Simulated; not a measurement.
# Pr3InN, PBE +U: a self-consistent calculation at fixed positions

Program: an electronic-structure code (development build), plane waves with its own PAW datasets. The cell matches entry 1533890 of the Crystallography Open Database, at 1.017 times its volume per atom.

## Input

Lengths are in Å, energies in eV and positions fractional. Keys for the starting density, mixing and convergence are left out.

```yaml
crystal:
  lattice:
    - [5.03729549, 0.0, 0.0]
    - [0.0, 5.03729549, 0.0]
    - [0.0, 0.0, 5.03729549]
  atoms:
    - { symbol: Pr, position: [0.5, 0.5, 0.0], spin: 2.0 }
    - { symbol: Pr, position: [0.0, 0.5, 0.5], spin: 2.0 }
    - { symbol: Pr, position: [0.5, 0.0, 0.5], spin: 2.0 }
    - { symbol: In, position: [0.0, 0.0, 0.0] }
    - { symbol: "N", position: [0.5, 0.5, 0.5] }
kpoints:
  mp_grid: { grid: [4, 4, 4], shift: [0.5, 0.5, 0.5] }
magnetization:
  spin_polarized: true
scf:
  occupations: { method: fermi_dirac }
hamiltonian:
  pseudopotentials: { kind: paw }
  xc: pbe
  hubbard:
    projectors: all-electron-ortho-atomic
    sites: [{ species: Pr, l: f, u_eff: 6.84 }]
basis:
  ecutwfc: 420
```

## Result

- Free energy: -26787.7136 eV per cell, -5357.5427 eV per atom (its zero depends on the PAW datasets)
- Energy extrapolated to zero smearing: -26787.6802 eV per cell
- Valence electrons: 57
- k-points at the start of the run: 32 (the crystal's symmetry wasn't imposed)
- Spin: collinear
- Total spin moment of the cell: about 6.4 μB

Electrons near each atom are the smooth valence density's integral over a sphere (radii in Å: Pr 1.40, In 1.40, N 1.02). The spheres may overlap, only waves up to 11 Å⁻¹ are summed, and the values aren't ionic charges. The spin moments are the program's own, from other spheres that don't overlap.

| Atom | Electrons | Spin moment, μB |
|---|---|---|
| Pr 1 | 10.43 | 1.96 |
| Pr 2 | 10.43 | 1.96 |
| Pr 3 | 10.43 | 1.96 |
| In 4 | 11.49 | -0.05 |
| N 5 | 4.82 | -0.07 |

Long-wave Fourier components of the smooth valence density, as its integral over the cell times exp(-iG·r), in electrons:

| h k l | d, Å | Re | Im |
|---|---|---|---|
| 0 0 1 | 5.037 | -3.17 | 0.00 |
| 0 1 0 | 5.037 | -3.17 | 0.00 |
| 1 0 0 | 5.037 | -3.17 | 0.00 |
| 0 1 1 | 3.562 | 5.75 | 0.00 |
| 0 1 -1 | 3.562 | 5.75 | 0.00 |
| 1 0 1 | 3.562 | 5.75 | 0.00 |
| 1 0 -1 | 3.562 | 5.75 | 0.00 |
| 1 1 0 | 3.562 | 5.75 | 0.00 |
| 1 -1 0 | 3.562 | 5.75 | 0.00 |
| 1 1 1 | 2.908 | 19.8 | 0.00 |
| 1 1 -1 | 2.908 | 19.8 | 0.00 |
| 1 -1 1 | 2.908 | 19.8 | 0.00 |
| 1 -1 -1 | 2.908 | 19.8 | 0.00 |
| 0 0 2 | 2.519 | 21.8 | 0.00 |

This state isn't known to be the ground state. An open f shell has many self-consistent states, and a run often ends in a higher one.
